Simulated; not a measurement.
# O8Rb6Bi2, r2SCAN: a self-consistent calculation at fixed positions

Program: an electronic-structure code (development build), plane waves with its own PAW datasets. The cell is a known structure type with other elements put in, at an estimated volume. It was generated, and needn't be a real material.

## Input

Lengths are in Å, energies in eV and positions fractional. Keys for the starting density, mixing and convergence are left out.

```yaml
crystal:
  lattice:
    - [6.649192, 0.0, 0.0]
    - [-1.811848, 6.548841, 0.0]
    - [-0.888416, -1.907526, 7.595708]
  atoms:
    - { symbol: O, position: [0.0162, 0.1015, 0.2333] }
    - { symbol: O, position: [0.9838, 0.8985, 0.7667] }
    - { symbol: Rb, position: [0.1629, 0.768, 0.1675] }
    - { symbol: Rb, position: [0.8371, 0.232, 0.8325] }
    - { symbol: O, position: [0.1826, 0.5563, 0.4253] }
    - { symbol: O, position: [0.8174, 0.4437, 0.5747] }
    - { symbol: O, position: [0.7628, 0.4766, 0.147] }
    - { symbol: O, position: [0.2372, 0.5234, 0.853] }
    - { symbol: Bi, position: [0.83999, 0.29928, 0.31531] }
    - { symbol: Bi, position: [0.16001, 0.70072, 0.68469] }
    - { symbol: Rb, position: [0.3489, 0.2271, 0.5393] }
    - { symbol: Rb, position: [0.6511, 0.7729, 0.4607] }
    - { symbol: O, position: [0.5508, 0.0606, 0.2698] }
    - { symbol: O, position: [0.4492, 0.9394, 0.7302] }
    - { symbol: Rb, position: [0.3304, 0.226, 0.0241] }
    - { symbol: Rb, position: [0.6696, 0.774, 0.9759] }
kpoints:
  mp_grid: { grid: [3, 3, 3], shift: [0.5, 0.0, 0.0] }
magnetization:
  spin_polarized: false
scf:
  occupations: { method: fermi_dirac, width: 0.0222 }
  lower_state_search: "off"
hamiltonian:
  pseudopotentials: { kind: paw }
  xc: r2scan
basis:
  ecutwfc: 500
```

## Result

- Free energy: -49040.0081 eV per cell, -3065.0005 eV per atom (its zero depends on the PAW datasets)
- Energy extrapolated to zero smearing: -49040.0081 eV per cell
- Valence electrons: 132
- k-points at the start of the run: 14
- Spin: not polarised

Electrons near each atom are the smooth valence density's integral over a sphere (radii in Å: O 0.95, Rb 1.40, Bi 1.40). The spheres may overlap, only waves up to 11 Å⁻¹ are summed, and the values aren't ionic charges.

| Atom | Electrons |
|---|---|
| O 1 | 5.60 |
| O 2 | 5.60 |
| Rb 3 | 7.52 |
| Rb 4 | 7.52 |
| O 5 | 5.60 |
| O 6 | 5.60 |
| O 7 | 5.61 |
| O 8 | 5.61 |
| Bi 9 | 12.98 |
| Bi 10 | 12.98 |
| Rb 11 | 7.49 |
| Rb 12 | 7.49 |
| O 13 | 5.61 |
| O 14 | 5.61 |
| Rb 15 | 7.50 |
| Rb 16 | 7.50 |

Long-wave Fourier components of the smooth valence density, as its integral over the cell times exp(-iG·r), in electrons:

| h k l | d, Å | Re | Im |
|---|---|---|---|
| 0 0 1 | 7.596 | -6.08 | 0.00 |
| 0 1 0 | 6.352 | -3.77 | 0.00 |
| 1 0 0 | 6.307 | 11.5 | 0.00 |
| 0 1 -1 | 5.588 | 24.3 | 0.00 |
| 1 -1 0 | 5.340 | -24.8 | 0.00 |
| 1 0 -1 | 5.339 | -17.1 | 0.00 |
| 1 -1 1 | 4.486 | 11.3 | 0.00 |
| 1 0 1 | 4.479 | 13.5 | 0.00 |
| 0 1 1 | 4.376 | -11.3 | 0.00 |
| 1 -1 -1 | 4.260 | 12.7 | 0.00 |
| 1 1 -1 | 3.933 | 16.5 | 0.00 |
| 1 1 0 | 3.929 | 1.78 | 0.00 |
| 0 0 2 | 3.798 | -15.7 | 0.00 |
| 0 1 -2 | 3.678 | -23.4 | 0.00 |

This state isn't known to be the ground state.
